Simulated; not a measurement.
# Fe4Na4O8, PBE +U: a self-consistent calculation at fixed positions

Program: an electronic-structure code (development build), plane waves with its own PAW datasets. The cell is strained, with displaced atoms. It was generated, and needn't be a real material.

## Input

Lengths are in Å, energies in eV and positions fractional. Keys for the starting density, mixing and convergence are left out.

```yaml
crystal:
  lattice:
    - [5.756677, 0.08583, 0.017581]
    - [0.107984, 7.011122, -0.005991]
    - [0.016666, -0.004514, 5.310397]
  atoms:
    - { symbol: Fe, position: [0.06016, 0.141022, 0.026656], spin: 4.0 }
    - { symbol: Fe, position: [0.946498, 0.876507, 0.496861], spin: -4.0 }
    - { symbol: Fe, position: [0.421, 0.61274, 0.488009], spin: 4.0 }
    - { symbol: Fe, position: [0.583659, 0.38185, 0.00259], spin: -4.0 }
    - { symbol: Na, position: [0.393632, 0.106832, 0.510408] }
    - { symbol: Na, position: [0.593754, 0.873606, 0.985324] }
    - { symbol: Na, position: [0.102981, 0.614883, 0.975418] }
    - { symbol: Na, position: [0.897169, 0.360434, 0.47546] }
    - { symbol: O, position: [0.012501, 0.120973, 0.365151] }
    - { symbol: O, position: [0.95126, 0.905251, 0.821686] }
    - { symbol: O, position: [0.3911, 0.606316, 0.833112] }
    - { symbol: O, position: [0.543039, 0.403036, 0.324233] }
    - { symbol: O, position: [0.373362, 0.142282, 0.865209] }
    - { symbol: O, position: [0.612338, 0.861835, 0.40835] }
    - { symbol: O, position: [0.108746, 0.633182, 0.383897] }
    - { symbol: O, position: [0.861673, 0.393119, 0.901751] }
kpoints:
  mp_grid: { grid: [3, 3, 4], shift: [0.0, 0.5, 0.0] }
magnetization:
  spin_polarized: true
scf:
  occupations: { method: fermi_dirac, width: 0.044 }
hamiltonian:
  pseudopotentials: { kind: paw }
  xc: pbe
  hubbard:
    projectors: all-electron-ortho-atomic
    sites: [{ species: Fe, l: d, u_eff: 6.09 }]
basis:
  ecutwfc: 420
```

## Result

- Free energy: -28396.4172 eV per cell, -1774.7761 eV per atom (its zero depends on the PAW datasets)
- Energy extrapolated to zero smearing: -28396.4172 eV per cell
- Valence electrons: 148
- k-points at the start of the run: 19
- Spin: collinear
- Total spin moment of the cell: about 0.0 μB

Electrons near each atom are the smooth valence density's integral over a sphere (radii in Å: Fe 1.40, Na 1.40, O 0.95). The spheres may overlap, only waves up to 11 Å⁻¹ are summed, and the values aren't ionic charges. The spin moments are the program's own, from other spheres that don't overlap.

| Atom | Electrons | Spin moment, μB |
|---|---|---|
| Fe 1 | 15.51 | 3.64 |
| Fe 2 | 16.14 | -3.54 |
| Fe 3 | 16.07 | 3.65 |
| Fe 4 | 16.51 | -3.44 |
| Na 5 | 8.83 | 0.00 |
| Na 6 | 8.47 | 0.00 |
| Na 7 | 9.12 | 0.00 |
| Na 8 | 8.89 | 0.00 |
| O 9 | 5.78 | 0.07 |
| O 10 | 5.73 | -0.07 |
| O 11 | 5.73 | 0.06 |
| O 12 | 5.83 | -0.05 |
| O 13 | 5.63 | 0.09 |
| O 14 | 5.63 | -0.04 |
| O 15 | 5.68 | 0.04 |
| O 16 | 5.76 | -0.10 |

Long-wave Fourier components of the smooth valence density, as its integral over the cell times exp(-iG·r), in electrons:

| h k l | d, Å | Re | Im |
|---|---|---|---|
| 0 1 0 | 7.009 | -2.78 | -1.37 |
| 1 0 0 | 5.755 | 2.55 | -1.18 |
| 0 0 1 | 5.310 | -1.78 | -1.16 |
| 1 1 0 | 4.515 | 24.9 | -0.53 |
| 1 -1 0 | 4.383 | 17.7 | 2.93 |
| 0 1 -1 | 4.236 | -0.59 | -22.6 |
| 0 1 1 | 4.229 | -8.53 | -18.5 |
| 1 0 1 | 3.915 | 1.89 | 0.54 |
| 1 0 -1 | 3.890 | -3.78 | 4.33 |
| 0 2 0 | 3.504 | 5.51 | -0.15 |
| 1 1 1 | 3.446 | -5.49 | -11.3 |
| 1 1 -1 | 3.434 | 1.17 | -4.20 |
| 1 -1 1 | 3.390 | 1.67 | -8.37 |
| 1 -1 -1 | 3.370 | -6.38 | -4.03 |

This state isn't known to be the ground state.
